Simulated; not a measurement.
# KOs3, a composed functional: a self-consistent calculation at fixed positions

Program: an electronic-structure code (development build), plane waves with its own PAW datasets. The cell is a known structure type with other elements put in, at an estimated volume. It was generated, and needn't be a real material.

## Input

Lengths are in Å, energies in eV and positions fractional. Keys for the starting density, mixing and convergence are left out.

```yaml
crystal:
  lattice:
    - [4.2612577, 0.0, 0.0]
    - [0.0, 4.2612577, 0.0]
    - [0.0, 0.0, 4.2612577]
  atoms:
    - { symbol: K, position: [0.0, 0.0, 0.0] }
    - { symbol: Os, position: [0.0, 0.5, 0.5] }
    - { symbol: Os, position: [0.5, 0.0, 0.5] }
    - { symbol: Os, position: [0.5, 0.5, 0.0] }
kpoints:
  mp_grid: { grid: [4, 4, 4], shift: [0.0, 0.0, 0.0] }
magnetization:
  spin_polarized: false
scf:
  occupations: { method: fermi_dirac, width: 0.0507 }
  lower_state_search: "off"
hamiltonian:
  pseudopotentials: { kind: paw }
  xc: { exchange: { pbe: 0.88, slater: 0.12 }, correlation: pbe }
basis:
  ecutwfc: 420
```

## Result

- Free energy: -35547.2519 eV per cell, -8886.8130 eV per atom (its zero depends on the PAW datasets)
- Energy extrapolated to zero smearing: -35547.2174 eV per cell
- Valence electrons: 57
- k-points at the start of the run: 10
- Spin: not polarised

Electrons near each atom are the smooth valence density's integral over a sphere (radii in Å: K 1.40, Os 1.40). The spheres may overlap, only waves up to 11 Å⁻¹ are summed, and the values aren't ionic charges.

| Atom | Electrons |
|---|---|
| K 1 | 8.27 |
| Os 2 | 14.42 |
| Os 3 | 14.42 |
| Os 4 | 14.42 |

Long-wave Fourier components of the smooth valence density, as its integral over the cell times exp(-iG·r), in electrons:

| h k l | d, Å | Re | Im |
|---|---|---|---|
| 0 0 1 | 4.261 | -5.26 | 0.00 |
| 0 1 0 | 4.261 | -5.26 | 0.00 |
| 1 0 0 | 4.261 | -5.26 | 0.00 |
| 0 1 1 | 3.013 | -3.96 | 0.00 |
| 0 1 -1 | 3.013 | -3.96 | 0.00 |
| 1 0 1 | 3.013 | -3.96 | 0.00 |
| 1 0 -1 | 3.013 | -3.96 | 0.00 |
| 1 1 0 | 3.013 | -3.96 | 0.00 |
| 1 -1 0 | 3.013 | -3.96 | 0.00 |
| 1 1 1 | 2.460 | 25.3 | 0.00 |
| 1 1 -1 | 2.460 | 25.3 | 0.00 |
| 1 -1 1 | 2.460 | 25.3 | 0.00 |
| 1 -1 -1 | 2.460 | 25.3 | 0.00 |
| 0 0 2 | 2.131 | 20.3 | 0.00 |

This state isn't known to be the ground state.
